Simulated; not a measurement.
# Mn3Bi3Ce3, r2SCAN: a self-consistent calculation at fixed positions

Program: an electronic-structure code (development build), plane waves with its own PAW datasets. The cell is a known structure type with other elements put in, at an estimated volume. It was generated, and needn't be a real material.

## Input

Lengths are in Å, energies in eV and positions fractional. Keys for the starting density, mixing and convergence are left out.

```yaml
crystal:
  lattice:
    - [7.86562375, 0.0, 0.0]
    - [-3.93281187, 6.81183071, 0.0]
    - [0.0, 0.0, 3.97595288]
  atoms:
    - { symbol: Mn, position: [0.0, 0.0, 0.5] }
    - { symbol: Bi, position: [0.245, 0.0, 0.0] }
    - { symbol: Bi, position: [0.755, 0.755, 0.0] }
    - { symbol: Bi, position: [0.0, 0.245, 0.0] }
    - { symbol: Mn, position: [0.3333, 0.6667, 0.0] }
    - { symbol: Mn, position: [0.6667, 0.3333, 0.0] }
    - { symbol: Ce, position: [0.585, 0.0, 0.5] }
    - { symbol: Ce, position: [0.415, 0.415, 0.5] }
    - { symbol: Ce, position: [0.0, 0.585, 0.5] }
kpoints:
  mp_grid: { grid: [3, 3, 5], shift: [0.0, 0.0, 0.0] }
magnetization:
  spin_polarized: false
scf:
  occupations: { method: fermi_dirac, width: 0.0521 }
  lower_state_search: standard
hamiltonian:
  pseudopotentials: { kind: paw }
  xc: r2scan
basis:
  ecutwfc: 500
```

## Result

- Free energy: -68712.4380 eV per cell, -7634.7153 eV per atom (its zero depends on the PAW datasets)
- Energy extrapolated to zero smearing: -68712.3727 eV per cell
- Valence electrons: 126
- k-points at the start of the run: 12
- Spin: not polarised

Electrons near each atom are the smooth valence density's integral over a sphere (radii in Å: Mn 1.40, Bi 1.40, Ce 1.40). The spheres may overlap, only waves up to 11 Å⁻¹ are summed, and the values aren't ionic charges.

| Atom | Electrons |
|---|---|
| Mn 1 | 14.55 |
| Bi 2 | 13.01 |
| Bi 3 | 13.01 |
| Bi 4 | 13.01 |
| Mn 5 | 14.31 |
| Mn 6 | 14.31 |
| Ce 7 | 9.33 |
| Ce 8 | 9.32 |
| Ce 9 | 9.33 |

Long-wave Fourier components of the smooth valence density, as its integral over the cell times exp(-iG·r), in electrons:

| h k l | d, Å | Re | Im |
|---|---|---|---|
| 0 1 0 | 6.812 | 6.82 | 0.00 |
| 1 0 0 | 6.812 | 6.82 | 0.00 |
| 1 -1 0 | 6.812 | 6.80 | 0.00 |
| 0 0 1 | 3.976 | 22.5 | 0.00 |
| 1 1 0 | 3.933 | 18.5 | -7.01 |
| 1 -2 0 | 3.933 | 18.5 | -7.01 |
| 2 -1 0 | 3.933 | 18.5 | 7.01 |
| 0 1 1 | 3.434 | -9.00 | 0.00 |
| 0 1 -1 | 3.434 | -9.00 | 0.00 |
| 1 0 1 | 3.434 | -9.00 | 0.00 |
| 1 0 -1 | 3.434 | -9.00 | 0.00 |
| 1 -1 1 | 3.434 | -9.01 | 0.00 |
| 1 -1 -1 | 3.434 | -9.01 | 0.00 |
| 0 2 0 | 3.406 | 1.87 | 0.00 |

This state isn't known to be the ground state.
